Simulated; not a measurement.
# ZrCo3B2, PBE: a self-consistent calculation at fixed positions

Program: an electronic-structure code (development build), plane waves with its own PAW datasets. The cell matches entry 1510632 of the Crystallography Open Database, at 1.040 times its volume per atom.

## Input

Lengths are in Å, energies in eV and positions fractional. Keys for the starting density, mixing and convergence are left out.

```yaml
crystal:
  lattice:
    - [2.463113, 4.266236, 0.0]
    - [-2.463113, 4.266236, 0.0]
    - [0.0, 0.0, 3.082564]
  atoms:
    - { symbol: Zr, position: [0.0, 0.0, 0.0] }
    - { symbol: Co, position: [0.5, 0.5, 0.5] }
    - { symbol: Co, position: [0.5, 0.0, 0.5] }
    - { symbol: Co, position: [0.0, 0.5, 0.5] }
    - { symbol: B, position: [0.3333, 0.3334, 0.0] }
    - { symbol: B, position: [0.6666, 0.6667, 0.0] }
kpoints:
  mp_grid: { grid: [4, 4, 6], shift: [0.0, 0.0, 0.0] }
magnetization:
  spin_polarized: false
scf:
  occupations: { method: cold, width: 0.2723 }
  lower_state_search: "off"
hamiltonian:
  pseudopotentials: { kind: paw }
  xc: pbe
basis:
  ecutwfc: 420
```

## Result

- Free energy: -19877.4902 eV per cell, -3312.9150 eV per atom (its zero depends on the PAW datasets)
- Energy extrapolated to zero smearing: -19877.5028 eV per cell
- Valence electrons: 69
- k-points at the start of the run: 28
- Spin: not polarised

Electrons near each atom are the smooth valence density's integral over a sphere (radii in Å: Zr 1.40, Co 1.39, B 1.15). The spheres may overlap, only waves up to 11 Å⁻¹ are summed, and the values aren't ionic charges.

| Atom | Electrons |
|---|---|
| Zr 1 | 9.93 |
| Co 2 | 17.43 |
| Co 3 | 17.43 |
| Co 4 | 17.43 |
| B 5 | 3.00 |
| B 6 | 3.00 |

Long-wave Fourier components of the smooth valence density, as its integral over the cell times exp(-iG·r), in electrons:

| h k l | d, Å | Re | Im |
|---|---|---|---|
| 0 1 0 | 4.266 | -8.38 | 0.00 |
| 1 0 0 | 4.266 | -8.38 | 0.00 |
| 1 1 0 | 4.266 | -8.38 | 0.00 |
| 0 0 1 | 3.083 | -29.5 | 0.00 |
| 0 1 1 | 2.499 | 14.9 | 0.00 |
| 0 1 -1 | 2.499 | 14.9 | 0.00 |
| 1 0 1 | 2.499 | 14.9 | 0.00 |
| 1 0 -1 | 2.499 | 14.9 | 0.00 |
| 1 1 1 | 2.499 | 14.9 | 0.00 |
| 1 1 -1 | 2.499 | 14.9 | 0.00 |
| 1 -1 0 | 2.463 | -4.92 | 0.00 |
| 1 2 0 | 2.463 | -4.92 | 0.00 |
| 2 1 0 | 2.463 | -4.92 | 0.00 |
| 0 2 0 | 2.133 | 33.1 | 0.00 |

This state isn't known to be the ground state.
